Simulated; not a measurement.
# K3Ag3As2, r2SCAN: a self-consistent calculation at fixed positions

Program: an electronic-structure code (development build), plane waves with its own PAW datasets. The cell is strained, with displaced atoms. It was generated, and needn't be a real material.

## Input

Lengths are in Å, energies in eV and positions fractional. Keys for the starting density, mixing and convergence are left out.

```yaml
crystal:
  lattice:
    - [2.957764, 5.177497, 0.014425]
    - [-2.906533, 5.147919, 0.043088]
    - [-2.957665, 1.745561, 6.952358]
  atoms:
    - { symbol: K, position: [0.503806, 0.007659, 0.502173] }
    - { symbol: Ag, position: [0.528597, 0.477847, 0.003398] }
    - { symbol: Ag, position: [0.006944, 0.487732, 0.016415] }
    - { symbol: Ag, position: [0.492139, 0.009, 0.006867] }
    - { symbol: K, position: [0.087816, 0.807005, 0.280332] }
    - { symbol: K, position: [0.888352, 0.198295, 0.712829] }
    - { symbol: As, position: [0.755961, 0.49269, 0.282365] }
    - { symbol: As, position: [0.235711, 0.526332, 0.737531] }
kpoints:
  mp_grid: { grid: [4, 4, 3], shift: [0.5, 0.5, 0.5] }
magnetization:
  spin_polarized: false
scf:
  occupations: { method: fermi_dirac }
  lower_state_search: "off"
hamiltonian:
  pseudopotentials: { kind: paw }
  xc: r2scan
basis:
  ecutwfc: 500
```

## Result

- Free energy: -37171.7878 eV per cell, -4646.4735 eV per atom (its zero depends on the PAW datasets)
- Energy extrapolated to zero smearing: -37171.7878 eV per cell
- Valence electrons: 114
- k-points at the start of the run: 24
- Spin: not polarised

Electrons near each atom are the smooth valence density's integral over a sphere (radii in Å: K 1.40, Ag 1.40, As 1.40). The spheres may overlap, only waves up to 11 Å⁻¹ are summed, and the values aren't ionic charges.

| Atom | Electrons |
|---|---|
| K 1 | 7.81 |
| Ag 2 | 18.13 |
| Ag 3 | 18.16 |
| Ag 4 | 18.18 |
| K 5 | 7.86 |
| K 6 | 7.87 |
| As 7 | 14.17 |
| As 8 | 14.17 |

Long-wave Fourier components of the smooth valence density, as the integral over the cell of the density times exp(-iG·r), in electrons:

| h k l | d, Å | Re | Im |
|---|---|---|---|
| 0 0 1 | 6.928 | 37.4 | -2.65 |
| 1 1 0 | 4.997 | -10.6 | 0.04 |
| 1 0 0 | 4.969 | -9.96 | 2.44 |
| 0 1 1 | 4.948 | -10.3 | -2.71 |
| 1 1 1 | 4.644 | -29.1 | 3.17 |
| 1 0 -1 | 4.599 | -28.5 | -0.03 |
| 0 1 0 | 4.536 | -29.3 | -3.20 |
| 0 1 2 | 3.657 | 5.44 | -6.37 |
| 1 0 1 | 3.642 | 5.22 | -1.17 |
| 1 1 -1 | 3.642 | 5.48 | -2.74 |
| 0 0 2 | 3.464 | 15.4 | -2.56 |
| 1 1 2 | 3.256 | -24.0 | 1.09 |
| 1 0 -2 | 3.232 | -24.4 | 2.51 |
| 0 1 -1 | 3.194 | -23.4 | -4.05 |

This state isn't known to be the ground state.
